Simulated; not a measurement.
# Tl2Zn2S4O2KCr, a composed functional +U: a self-consistent calculation at fixed positions

Program: an electronic-structure code (development build), plane waves with its own PAW datasets. The cell is a stack of two films. It was generated, and needn't be a real material.

## Input

Lengths are in Å, energies in eV and positions fractional. Keys for the starting density, mixing and convergence are left out.

```yaml
crystal:
  lattice:
    - [6.527042, -0.001256, 0.026096]
    - [-0.000705, 3.913048, 0.099822]
    - [0.037367, 0.254677, 9.013825]
  atoms:
    - { symbol: Tl, position: [0.522267, 0.23461, 0.417218] }
    - { symbol: Tl, position: [0.039323, 0.292202, 0.156496] }
    - { symbol: Zn, position: [0.541672, 0.748703, 0.177973] }
    - { symbol: Zn, position: [0.035694, 0.766623, 0.420139] }
    - { symbol: S, position: [0.511355, 0.272564, 0.065449] }
    - { symbol: S, position: [0.021252, 0.243343, 0.525738] }
    - { symbol: O, position: [0.767743, 0.784052, 0.305578] }
    - { symbol: O, position: [0.282909, 0.794637, 0.296712] }
    - { symbol: S, position: [0.501813, 0.464383, 0.724794] }
    - { symbol: S, position: [0.822384, 0.027698, 0.678075] }
    - { symbol: K, position: [0.107214, 0.506491, 0.869865] }
    - { symbol: Cr, position: [0.586391, 0.010317, 0.876364] }
kpoints:
  mp_grid: { grid: [3, 5, 2], shift: [0.0, 0.0, 0.5] }
magnetization:
  spin_polarized: true
scf:
  occupations: { method: cold, width: 0.0146 }
hamiltonian:
  pseudopotentials: { kind: paw }
  xc: { exchange: b88, correlation: pbe }
  hubbard:
    projectors: all-electron-ortho-atomic
    sites: [{ species: Cr, l: d, u_eff: 3.92 }]
basis:
  ecutwfc: 420
```

## Result

- Free energy: -39312.3220 eV per cell, -3276.0268 eV per atom (its zero depends on the PAW datasets)
- Energy extrapolated to zero smearing: -39312.3220 eV per cell
- Valence electrons: 109
- k-points at the start of the run: 15
- Spin: collinear
- Total spin moment of the cell: about 3.0 μB

Electrons near each atom are the smooth valence density's integral over a sphere (radii in Å: Tl 1.40, Zn 1.40, S 1.32, O 0.95, K 1.40, Cr 1.40). The spheres may overlap, only waves up to 11 Å⁻¹ are summed, and the values aren't ionic charges. The spin moments are the program's own, from other spheres that don't overlap.

| Atom | Electrons | Spin moment, μB |
|---|---|---|
| Tl 1 | 11.21 | -0.04 |
| Tl 2 | 11.23 | 0.00 |
| Zn 3 | 12.02 | 0.00 |
| Zn 4 | 11.90 | -0.01 |
| S 5 | 5.70 | -0.07 |
| S 6 | 5.69 | -0.01 |
| O 7 | 5.60 | -0.06 |
| O 8 | 5.59 | -0.04 |
| S 9 | 5.31 | -0.36 |
| S 10 | 5.51 | -0.13 |
| K 11 | 7.94 | -0.01 |
| Cr 12 | 13.56 | 3.09 |

Eigenvalues of the Hubbard occupation matrices (spin up; spin down):

- Cr 12 3d: 0.61 0.90 0.96 0.97 0.98; 0.04 0.05 0.08 0.11 0.22

Long-wave Fourier components of the smooth valence density, as its integral over the cell times exp(-iG·r), in electrons:

| h k l | d, Å | Re | Im |
|---|---|---|---|
| 0 0 1 | 9.004 | -1.11 | -18.4 |
| 1 0 0 | 6.527 | -8.57 | 5.37 |
| 1 0 1 | 5.305 | -15.9 | -1.20 |
| 1 0 -1 | 5.264 | -6.54 | 2.66 |
| 0 0 2 | 4.502 | -8.29 | 15.4 |
| 0 1 0 | 3.909 | 6.15 | 2.36 |
| 1 0 2 | 3.720 | 7.18 | -6.18 |
| 1 0 -2 | 3.692 | 5.37 | 0.35 |
| 0 1 1 | 3.658 | 10.3 | -2.68 |
| 0 1 -1 | 3.517 | -13.5 | -5.84 |
| 1 -1 0 | 3.354 | -9.30 | 10.0 |
| 1 1 0 | 3.352 | -10.3 | 12.7 |
| 2 0 0 | 3.263 | 33.1 | -23.7 |
| 1 1 1 | 3.195 | -27.7 | -10.8 |

This state isn't known to be the ground state.
